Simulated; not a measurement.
# HgAs2K3Sr, PBEsol: a self-consistent calculation at fixed positions

Program: an electronic-structure code (development build), plane waves with its own PAW datasets. The cell is a crystal's, with a point defect. It was generated, and needn't be a real material.

## Input

Lengths are in Å, energies in eV and positions fractional. Keys for the starting density, mixing and convergence are left out.

```yaml
crystal:
  lattice:
    - [2.904558, 4.868614, 0.050816]
    - [-2.744881, 4.776425, 0.023337]
    - [-2.754087, 1.629992, 8.642539]
  atoms:
    - { symbol: Hg, position: [0.009332, 0.997341, 0.008517] }
    - { symbol: As, position: [0.092291, 0.80556, 0.264748] }
    - { symbol: As, position: [0.895675, 0.187751, 0.740028] }
    - { symbol: K, position: [0.387598, 0.207667, 0.175487] }
    - { symbol: K, position: [0.613043, 0.766763, 0.837564] }
    - { symbol: K, position: [0.192745, 0.584163, 0.621847] }
    - { symbol: Sr, position: [0.78433, 0.402068, 0.380437] }
kpoints:
  mp_grid: { grid: [4, 4, 2], shift: [0.0, 0.0, 0.5] }
magnetization:
  spin_polarized: false
scf:
  occupations: { method: fermi_dirac, width: 0.0845 }
  lower_state_search: "off"
hamiltonian:
  pseudopotentials: { kind: paw }
  xc: pbesol
basis:
  ecutwfc: 420
```

## Result

- Free energy: -31336.5368 eV per cell, -4476.6481 eV per atom (its zero depends on the PAW datasets)
- Energy extrapolated to zero smearing: -31336.5009 eV per cell
- Valence electrons: 87
- k-points at the start of the run: 16
- Spin: not polarised

Electrons near each atom are the smooth valence density's integral over a sphere (radii in Å: Hg 1.40, As 1.40, K 1.40, Sr 1.40). The spheres may overlap, only waves up to 11 Å⁻¹ are summed, and the values aren't ionic charges.

| Atom | Electrons |
|---|---|
| Hg 1 | 18.98 |
| As 2 | 14.34 |
| As 3 | 14.20 |
| K 4 | 7.87 |
| K 5 | 7.86 |
| K 6 | 7.87 |
| Sr 7 | 7.99 |

Long-wave Fourier components of the smooth valence density, as its integral over the cell times exp(-iG·r), in electrons:

| h k l | d, Å | Re | Im |
|---|---|---|---|
| 0 0 1 | 8.643 | 12.1 | -1.56 |
| 1 0 0 | 4.871 | 30.8 | 0.22 |
| 1 1 0 | 4.726 | 30.7 | 0.10 |
| 0 1 1 | 4.724 | 32.0 | -0.70 |
| 1 0 -1 | 4.594 | 20.2 | -0.20 |
| 1 1 1 | 4.541 | 18.9 | -2.17 |
| 0 1 0 | 4.506 | 16.4 | 0.20 |
| 0 0 2 | 4.321 | -14.9 | -0.47 |
| 1 0 1 | 3.962 | -6.36 | -1.01 |
| 0 1 2 | 3.859 | -2.44 | -0.85 |
| 1 1 -1 | 3.840 | -5.27 | -1.75 |
| 1 1 2 | 3.558 | 15.3 | -1.72 |
| 1 0 -2 | 3.550 | 15.9 | 1.23 |
| 0 1 -1 | 3.525 | 14.3 | 2.15 |

This state isn't known to be the ground state.
